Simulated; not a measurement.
# Er2As2, PBE: a self-consistent calculation at fixed positions

Program: an electronic-structure code (development build), plane waves with its own PAW datasets. The cell is strained, with displaced atoms. It was generated, and needn't be a real material.

## Input

Lengths are in Å, energies in eV and positions fractional. Keys for the starting density, mixing and convergence are left out.

```yaml
crystal:
  lattice:
    - [-2.923757, -0.051925, 2.898432]
    - [2.874296, 0.041901, 2.848971]
    - [0.093826, 5.696263, -0.010023]
  atoms:
    - { symbol: Er, position: [0.990905, 0.995617, 0.013551] }
    - { symbol: Er, position: [0.51974, 0.495747, 0.507537] }
    - { symbol: As, position: [0.011464, 0.985111, 0.48701] }
    - { symbol: As, position: [0.500716, 0.476347, 0.001403] }
kpoints:
  mp_grid: { grid: [5, 5, 3], shift: [0.0, 0.5, 0.0] }
magnetization:
  spin_polarized: false
scf:
  occupations: { method: fermi_dirac }
  lower_state_search: "off"
hamiltonian:
  pseudopotentials: { kind: paw }
  xc: pbe
basis:
  ecutwfc: 420
```

## Result

- Free energy: -33889.3466 eV per cell, -8472.3367 eV per atom (its zero depends on the PAW datasets)
- Energy extrapolated to zero smearing: -33888.8048 eV per cell
- Valence electrons: 74
- k-points at the start of the run: 38
- Spin: not polarised

Electrons near each atom are the smooth valence density's integral over a sphere (radii in Å: Er 1.40, As 1.40). The spheres may overlap, only waves up to 11 Å⁻¹ are summed, and the values aren't ionic charges.

| Atom | Electrons |
|---|---|
| Er 1 | 20.02 |
| Er 2 | 20.00 |
| As 3 | 14.22 |
| As 4 | 14.21 |

Long-wave Fourier components of the smooth valence density, as its integral over the cell times exp(-iG·r), in electrons:

| h k l | d, Å | Re | Im |
|---|---|---|---|
| 0 0 1 | 5.694 | 0.00 | -1.94 |
| 1 0 0 | 4.116 | 0.08 | 2.30 |
| 0 1 0 | 4.046 | 0.08 | -0.64 |
| 1 0 -1 | 3.377 | 9.29 | 2.65 |
| 0 1 1 | 3.331 | 9.55 | -4.63 |
| 1 0 1 | 3.296 | 9.04 | -3.03 |
| 0 1 -1 | 3.267 | 9.22 | 1.05 |
| 1 -1 0 | 2.897 | 47.7 | -4.85 |
| 1 1 0 | 2.873 | 47.6 | 1.45 |
| 0 0 2 | 2.847 | 47.1 | -2.26 |
| 1 -1 -1 | 2.617 | 0.16 | 3.79 |
| 1 1 -1 | 2.568 | -0.26 | 4.75 |
| 1 1 1 | 2.562 | 0.10 | 2.13 |
| 1 -1 1 | 2.549 | 0.14 | 1.12 |

This state isn't known to be the ground state.
